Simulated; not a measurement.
# OsScBa2O6, PBE +U with spin-orbit coupling: a self-consistent calculation at fixed positions

Program: an electronic-structure code (development build), plane waves with its own PAW datasets. The cell is a known structure type with other elements put in, at an estimated volume. It was generated, and needn't be a real material.

## Input

Lengths are in Å, energies in eV and positions fractional. Keys for the starting density, mixing and convergence are left out.

```yaml
crystal:
  lattice:
    - [0.0, 4.05253221, 4.05253221]
    - [4.05253221, 0.0, 4.05253221]
    - [4.05253221, 4.05253221, 0.0]
  atoms:
    - { symbol: Os, position: [0.0, 0.0, 0.0] }
    - { symbol: Sc, position: [0.5, 0.5, 0.5] }
    - { symbol: Ba, position: [0.25, 0.25, 0.25] }
    - { symbol: Ba, position: [0.75, 0.75, 0.75] }
    - { symbol: O, position: [0.761564855, 0.238435145, 0.238435145] }
    - { symbol: O, position: [0.238435145, 0.761564855, 0.761564855] }
    - { symbol: O, position: [0.238435145, 0.761564855, 0.238435145] }
    - { symbol: O, position: [0.761564855, 0.238435145, 0.761564855] }
    - { symbol: O, position: [0.238435145, 0.238435145, 0.761564855] }
    - { symbol: O, position: [0.761564855, 0.761564855, 0.238435145] }
kpoints:
  mp_grid: { grid: [4, 4, 4], shift: [0.0, 0.0, 0.0] }
magnetization:
  noncollinear: true
  spin_orbit: true
scf:
  occupations: { method: fermi_dirac }
hamiltonian:
  pseudopotentials: { kind: paw_fr }
  xc: pbe
  hubbard:
    projectors: all-electron-ortho-atomic
    sites: [{ species: Os, l: d, u_eff: 1.78 }]
basis:
  ecutwfc: 420
```

## Result

- Free energy: -28871.0886 eV per cell, -2887.1089 eV per atom (its zero depends on the PAW datasets)
- Energy extrapolated to zero smearing: -28871.0216 eV per cell
- Valence electrons: 83
- k-points at the start of the run: 8
- Spin: spinor wavefunctions, with every site's spin moment under 0.01 μB

Electrons near each atom are the smooth valence density's integral over a sphere (radii in Å: Os 1.40, Sc 1.40, Ba 1.40, O 0.95). The spheres may overlap, only waves up to 11 Å⁻¹ are summed, and the values aren't ionic charges.

| Atom | Electrons |
|---|---|
| Os 1 | 15.82 |
| Sc 2 | 10.02 |
| Ba 3 | 7.43 |
| Ba 4 | 7.43 |
| O 5 | 5.74 |
| O 6 | 5.74 |
| O 7 | 5.74 |
| O 8 | 5.74 |
| O 9 | 5.74 |
| O 10 | 5.74 |

Eigenvalues of the Hubbard occupation matrices (spin and orbital together):

- Os 1 5d: 0.42 0.42 0.43 0.43 0.43 0.43 0.84 0.84 0.84 0.84

Long-wave Fourier components of the smooth valence density, as its integral over the cell times exp(-iG·r), in electrons:

| h k l | d, Å | Re | Im |
|---|---|---|---|
| 0 0 1 | 4.679 | 6.16 | 0.00 |
| 0 1 0 | 4.679 | 6.16 | 0.00 |
| 1 0 0 | 4.679 | 6.16 | 0.00 |
| 1 1 1 | 4.679 | 6.16 | 0.00 |
| 0 1 1 | 4.053 | 18.8 | 0.00 |
| 1 0 1 | 4.053 | 18.8 | 0.00 |
| 1 1 0 | 4.053 | 18.8 | 0.00 |
| 0 1 -1 | 2.866 | 12.2 | 0.00 |
| 1 0 -1 | 2.866 | 12.2 | 0.00 |
| 1 1 2 | 2.866 | 12.2 | 0.00 |
| 1 2 1 | 2.866 | 12.2 | 0.00 |
| 1 -1 0 | 2.866 | 12.2 | 0.00 |
| 2 1 1 | 2.866 | 12.2 | 0.00 |
| 0 1 2 | 2.444 | 1.28 | 0.00 |

A later search on this cell and these settings reached a state 18 meV per atom lower, so the state above isn't the ground state.
